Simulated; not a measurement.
# Ba2O6MnW, a composed functional: a self-consistent calculation at fixed positions

Program: an electronic-structure code (development build), plane waves with its own PAW datasets. The cell is a slab in vacuum. It was generated, and needn't be a real material.

## Input

Lengths are in Å, energies in eV and positions fractional. Keys for the starting density, mixing and convergence are left out.

```yaml
crystal:
  lattice:
    - [5.671241, 0.0, 0.0]
    - [-2.899787, 9.775871, 0.0]
    - [0.0, 0.0, 18.88729629]
  atoms:
    - { symbol: Ba, position: [0.343223, 0.073786, 0.48305046] }
    - { symbol: Ba, position: [0.973376, 0.351652, 0.54713883] }
    - { symbol: O, position: [0.859285, 0.081445, 0.48408724] }
    - { symbol: O, position: [0.355955, 0.578863, 0.47632652] }
    - { symbol: O, position: [0.482335, 0.351083, 0.54943911] }
    - { symbol: O, position: [0.972283, 0.839376, 0.54935207] }
    - { symbol: O, position: [0.481256, 0.8497, 0.54996206] }
    - { symbol: O, position: [0.841944, 0.578385, 0.47915186] }
    - { symbol: Mn, position: [0.162382, 0.716064, 0.51657119], spin: 4.5 }
    - { symbol: W, position: [0.53201, 0.443497, 0.45003795], spin: 1.0 }
kpoints:
  mp_grid: { grid: [4, 2, 1], shift: [0.0, 0.0, 0.0] }
magnetization:
  spin_polarized: true
scf:
  occupations: { method: fermi_dirac, width: 0.1214 }
hamiltonian:
  pseudopotentials: { kind: paw }
  xc: { exchange: { rpbe: 0.47, slater: 0.53 }, correlation: pbe }
efield:
  axis: 3
  dipole_correction: true
basis:
  ecutwfc: 420
```

## Result

- Free energy: -29062.7744 eV per cell, -2906.2774 eV per atom (its zero depends on the PAW datasets)
- Energy extrapolated to zero smearing: -29062.5929 eV per cell
- Valence electrons: 85
- k-points at the start of the run: 6
- Spin: collinear
- Total spin moment of the cell: about 5.0 μB

Electrons near each atom are the smooth valence density's integral over a sphere (radii in Å: Ba 1.40, O 0.95, Mn 1.40, W 1.40). The spheres may overlap, only waves up to 11 Å⁻¹ are summed, and the values aren't ionic charges. The spin moments are the program's own, from other spheres that don't overlap.

| Atom | Electrons | Spin moment, μB |
|---|---|---|
| Ba 1 | 7.31 | 0.03 |
| Ba 2 | 7.33 | 0.02 |
| O 3 | 5.34 | -0.50 |
| O 4 | 5.52 | -0.01 |
| O 5 | 5.50 | 0.07 |
| O 6 | 5.33 | -0.38 |
| O 7 | 5.32 | -0.47 |
| O 8 | 5.55 | -0.01 |
| Mn 9 | 14.26 | 3.16 |
| W 10 | 12.33 | 0.73 |

Long-wave Fourier components of the smooth valence density, as the integral over the cell of the density times exp(-iG·r), in electrons:

| h k l | d, Å | Re | Im |
|---|---|---|---|
| 0 0 1 | 18.887 | -81.5 | 2.35 |
| 0 1 0 | 9.776 | -14.4 | 6.51 |
| 0 0 2 | 9.444 | 71.7 | -4.35 |
| 0 1 1 | 8.682 | 11.0 | -3.68 |
| 0 1 -1 | 8.682 | 16.0 | -9.91 |
| 0 1 2 | 6.792 | -6.47 | 1.83 |
| 0 1 -2 | 6.792 | -15.8 | 13.2 |
| 0 0 3 | 6.296 | -57.8 | 5.67 |
| 1 -1 0 | 5.456 | -3.05 | -10.6 |
| 1 0 0 | 5.437 | -3.63 | -8.69 |
| 0 1 3 | 5.293 | 1.59 | -0.95 |
| 0 1 -3 | 5.293 | 14.3 | -15.7 |
| 1 -1 1 | 5.242 | 2.07 | 5.83 |
| 1 -1 -1 | 5.242 | 4.71 | 14.5 |

This state isn't known to be the ground state.
